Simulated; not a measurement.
# CaHSnGa, PBE: a self-consistent calculation at fixed positions

Program: an electronic-structure code (development build), plane waves with its own PAW datasets. The cell is a crystal's, with a point defect. It was generated, and needn't be a real material.

## Input

Lengths are in Å, energies in eV and positions fractional. Keys for the starting density, mixing and convergence are left out.

```yaml
crystal:
  lattice:
    - [4.436724, -0.000652, -0.007347]
    - [-2.218927, 3.85493, -0.001522]
    - [-0.008681, -0.007089, 5.258608]
  atoms:
    - { symbol: Ca, position: [0.649581, 0.309647, 0.613624] }
    - { symbol: H, position: [0.658782, 0.403916, 0.902305] }
    - { symbol: Sn, position: [0.358815, 0.63602, 0.46929] }
    - { symbol: Ga, position: [0.007557, 0.952582, 0.978595] }
kpoints:
  mp_grid: { grid: [5, 5, 4], shift: [0.5, 0.5, 0.5] }
magnetization:
  spin_polarized: false
scf:
  occupations: { method: fermi_dirac }
  lower_state_search: "off"
hamiltonian:
  pseudopotentials: { kind: paw }
  xc: pbe
basis:
  ecutwfc: 420
```

## Result

- Free energy: -11636.1160 eV per cell, -2909.0290 eV per atom (its zero depends on the PAW datasets)
- Energy extrapolated to zero smearing: -11636.0562 eV per cell
- Valence electrons: 38
- k-points at the start of the run: 50
- Spin: not polarised

Electrons near each atom are the smooth valence density's integral over a sphere (radii in Å: Ca 1.40, H 0.66, Sn 1.40, Ga 1.40). The spheres may overlap, only waves up to 11 Å⁻¹ are summed, and the values aren't ionic charges.

| Atom | Electrons |
|---|---|
| Ca 1 | 9.08 |
| H 2 | 0.72 |
| Sn 3 | 12.35 |
| Ga 4 | 11.58 |

Long-wave Fourier components of the smooth valence density, as the integral over the cell of the density times exp(-iG·r), in electrons:

| h k l | d, Å | Re | Im |
|---|---|---|---|
| 0 0 1 | 5.259 | -5.28 | 5.08 |
| 0 1 0 | 3.855 | 0.08 | 3.57 |
| 1 -1 0 | 3.846 | 4.28 | -0.37 |
| 1 0 0 | 3.845 | -0.51 | -1.87 |
| 0 1 -1 | 3.113 | 10.5 | -0.27 |
| 1 0 -1 | 3.110 | 21.1 | 3.16 |
| 1 -1 -1 | 3.107 | 6.61 | -7.50 |
| 0 1 1 | 3.105 | 19.7 | 0.60 |
| 1 -1 1 | 3.102 | 17.9 | -8.73 |
| 1 0 1 | 3.098 | 11.9 | 2.67 |
| 0 0 2 | 2.629 | 15.8 | 0.60 |
| 1 -2 0 | 2.224 | 15.5 | -7.90 |
| 1 1 0 | 2.223 | 17.8 | 2.86 |
| 2 -1 0 | 2.218 | 16.8 | -5.22 |

This state isn't known to be the ground state.
